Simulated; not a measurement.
# Tm2O2I2, r2SCAN: a self-consistent calculation at fixed positions

Program: an electronic-structure code (development build), plane waves with its own PAW datasets. The cell is a slab in vacuum. It was generated, and needn't be a real material.

## Input

Lengths are in Å, energies in eV and positions fractional. Keys for the starting density, mixing and convergence are left out.

```yaml
crystal:
  lattice:
    - [3.892475, 0.0, 0.0]
    - [-0.017269, -3.925263, 0.0]
    - [0.0, 0.0, 22.85518899]
  atoms:
    - { symbol: Tm, position: [0.465358, 0.016056, 0.55837158] }
    - { symbol: Tm, position: [0.966122, 0.498845, 0.45771861] }
    - { symbol: O, position: [0.99211, 0.035986, 0.5067424] }
    - { symbol: O, position: [0.462693, 0.510837, 0.50147082] }
    - { symbol: I, position: [0.516003, 0.008834, 0.37190679] }
    - { symbol: I, position: [0.974509, 0.477757, 0.62809321] }
kpoints:
  mp_grid: { grid: [5, 5, 1], shift: [0.0, 0.0, 0.0] }
magnetization:
  spin_polarized: false
scf:
  occupations: { method: gaussian, width: 0.0146 }
  lower_state_search: standard
hamiltonian:
  pseudopotentials: { kind: paw }
  xc: r2scan
efield:
  axis: 3
  dipole_correction: true
  amplitude: 0.08
basis:
  ecutwfc: 500
```

## Result

- Free energy: -42046.4226 eV per cell, -7007.7371 eV per atom (its zero depends on the PAW datasets)
- Energy extrapolated to zero smearing: -42046.4217 eV per cell
- Valence electrons: 92
- k-points at the start of the run: 13
- Spin: not polarised

Electrons near each atom are the smooth valence density's integral over a sphere (radii in Å: Tm 1.40, O 0.95, I 1.40). The spheres may overlap, only waves up to 11 Å⁻¹ are summed, and the values aren't ionic charges.

| Atom | Electrons |
|---|---|
| Tm 1 | 20.86 |
| Tm 2 | 20.96 |
| O 3 | 5.73 |
| O 4 | 5.72 |
| I 5 | 15.10 |
| I 6 | 15.22 |

Long-wave Fourier components of the smooth valence density, as its integral over the cell times exp(-iG·r), in electrons:

| h k l | d, Å | Re | Im |
|---|---|---|---|
| 0 0 1 | 22.855 | -78.5 | 2.48 |
| 0 0 2 | 11.428 | 46.1 | -4.21 |
| 0 0 3 | 7.618 | -12.9 | 4.65 |
| 0 0 4 | 5.714 | -5.66 | -3.62 |
| 0 0 5 | 4.571 | 6.47 | 1.31 |
| 0 1 0 | 3.925 | -0.12 | -5.16 |
| 1 0 0 | 3.892 | 0.07 | 2.17 |
| 0 1 1 | 3.869 | 2.10 | -2.12 |
| 0 1 -1 | 3.869 | -0.70 | 10.7 |
| 1 0 1 | 3.837 | 1.22 | 5.55 |
| 1 0 -1 | 3.837 | -2.46 | -8.15 |
| 0 0 6 | 3.809 | 2.06 | 1.81 |
| 0 1 2 | 3.712 | -4.48 | 0.81 |
| 0 1 -2 | 3.712 | -0.04 | -5.06 |

This state isn't known to be the ground state.
